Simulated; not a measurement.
# OsTi2S4, PBE with spin-orbit coupling: a self-consistent calculation at fixed positions

Program: an electronic-structure code (development build), plane waves with its own PAW datasets. The cell is a known structure type with other elements put in, at an estimated volume. It was generated, and needn't be a real material.

## Input

Lengths are in Å, energies in eV and positions fractional. Keys for the starting density, mixing and convergence are left out.

```yaml
crystal:
  lattice:
    - [0.0, 3.446882, 0.0]
    - [5.970116, 0.0, 0.0]
    - [-2.974598, 1.723441, -5.991166]
  atoms:
    - { symbol: Os, position: [0.0, 0.0, 0.0] }
    - { symbol: Ti, position: [0.25, 0.75, 0.5] }
    - { symbol: Ti, position: [0.75, 0.25, 0.5] }
    - { symbol: S, position: [0.375, 0.95833, 0.25] }
    - { symbol: S, position: [0.625, 0.04167, 0.75] }
    - { symbol: S, position: [0.875, 0.45833, 0.25] }
    - { symbol: S, position: [0.125, 0.54167, 0.75] }
kpoints:
  mp_grid: { grid: [5, 4, 3], shift: [0.0, 0.5, 0.5] }
magnetization:
  noncollinear: true
  spin_orbit: true
scf:
  occupations: { method: gaussian, width: 0.0186 }
hamiltonian:
  pseudopotentials: { kind: paw_fr }
  xc: pbe
basis:
  ecutwfc: 420
```

## Result

- Free energy: -20028.0707 eV per cell, -2861.1530 eV per atom (its zero depends on the PAW datasets)
- Energy extrapolated to zero smearing: -20028.0706 eV per cell
- Valence electrons: 64
- k-points at the start of the run: 30
- Spin: spinor wavefunctions, with every site's spin moment under 0.01 μB

Electrons near each atom are the smooth valence density's integral over a sphere (radii in Å: Os 1.40, Ti 1.40, S 1.32). The spheres may overlap, only waves up to 11 Å⁻¹ are summed, and the values aren't ionic charges.

| Atom | Electrons |
|---|---|
| Os 1 | 14.79 |
| Ti 2 | 11.01 |
| Ti 3 | 11.01 |
| S 4 | 5.52 |
| S 5 | 5.52 |
| S 6 | 5.41 |
| S 7 | 5.41 |

Long-wave Fourier components of the smooth valence density, as its integral over the cell times exp(-iG·r), in electrons:

| h k l | d, Å | Re | Im |
|---|---|---|---|
| 0 0 1 | 5.991 | -6.89 | 0.00 |
| 0 1 0 | 5.347 | 13.0 | 0.00 |
| 0 1 -1 | 5.340 | 13.1 | 0.00 |
| 0 1 1 | 3.322 | 9.91 | 0.00 |
| 0 1 -2 | 3.317 | 9.91 | 0.00 |
| 1 0 0 | 3.312 | 9.91 | 0.00 |
| 1 0 1 | 3.312 | 9.91 | 0.00 |
| 0 0 2 | 2.996 | 13.1 | 0.00 |
| 1 1 0 | 2.985 | 18.3 | 0.00 |
| 1 -1 1 | 2.985 | 18.3 | 0.00 |
| 0 2 -1 | 2.985 | 18.3 | 0.00 |
| 0 2 0 | 2.674 | 2.03 | 0.00 |
| 1 1 1 | 2.673 | -12.3 | 0.00 |
| 1 -1 0 | 2.673 | -12.3 | 0.00 |

This state isn't known to be the ground state.
